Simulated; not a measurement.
# In2Na2, r2SCAN with spin-orbit coupling: a self-consistent calculation at fixed positions

Program: an electronic-structure code (development build), plane waves with its own PAW datasets. The cell matches entry 1538895 of the Crystallography Open Database, at 0.985 times its volume per atom.

## Input

Lengths are in Å, energies in eV and positions fractional. Keys for the starting density, mixing and convergence are left out.

```yaml
crystal:
  lattice:
    - [0.0, 3.64766, 3.64766]
    - [3.64766, 0.0, 3.64766]
    - [3.64766, 3.64766, 0.0]
  atoms:
    - { symbol: In, position: [0.0, 0.0, 0.0] }
    - { symbol: In, position: [0.25, 0.25, 0.25] }
    - { symbol: Na, position: [0.5, 0.5, 0.5] }
    - { symbol: Na, position: [0.75, 0.75, 0.75] }
kpoints:
  mp_grid: { grid: [4, 4, 4], shift: [0.0, 0.0, 0.0] }
magnetization:
  noncollinear: true
  spin_orbit: true
scf:
  occupations: { method: gaussian, width: 0.041 }
hamiltonian:
  pseudopotentials: { kind: paw_fr }
  xc: r2scan
basis:
  ecutwfc: 500
```

## Result

- Free energy: -14182.2675 eV per cell, -3545.5669 eV per atom (its zero depends on the PAW datasets)
- Energy extrapolated to zero smearing: -14182.2662 eV per cell
- Valence electrons: 44
- k-points at the start of the run: 8
- Spin: spinor wavefunctions, with every site's spin moment under 0.01 μB

Electrons near each atom are the smooth valence density's integral over a sphere (radii in Å: In 1.40, Na 1.40). The spheres may overlap, only waves up to 11 Å⁻¹ are summed, and the values aren't ionic charges.

| Atom | Electrons |
|---|---|
| In 1 | 11.45 |
| In 2 | 11.45 |
| Na 3 | 8.28 |
| Na 4 | 8.28 |

Long-wave Fourier components of the smooth valence density, as its integral over the cell times exp(-iG·r), in electrons:

| h k l | d, Å | Re | Im |
|---|---|---|---|
| 0 1 0 | 4.212 | 2.24 | -2.24 |
| 1 0 0 | 4.212 | 2.24 | -2.24 |
| 0 0 1 | 4.212 | 2.24 | -2.24 |
| 1 1 1 | 4.212 | 2.24 | 2.24 |
| 0 1 -1 | 2.579 | 25.3 | 0.00 |
| 1 0 -1 | 2.579 | 25.3 | 0.00 |
| 1 2 1 | 2.579 | 25.3 | 0.00 |
| 1 -1 0 | 2.579 | 25.3 | 0.00 |
| 2 1 1 | 2.579 | 25.3 | 0.00 |
| 1 1 2 | 2.579 | 25.3 | 0.00 |
| 1 2 0 | 2.200 | -0.37 | -0.37 |
| 1 -1 1 | 2.200 | -0.37 | 0.37 |
| 1 -1 -1 | 2.200 | -0.37 | -0.37 |
| 2 1 0 | 2.200 | -0.37 | -0.37 |

This state isn't known to be the ground state.
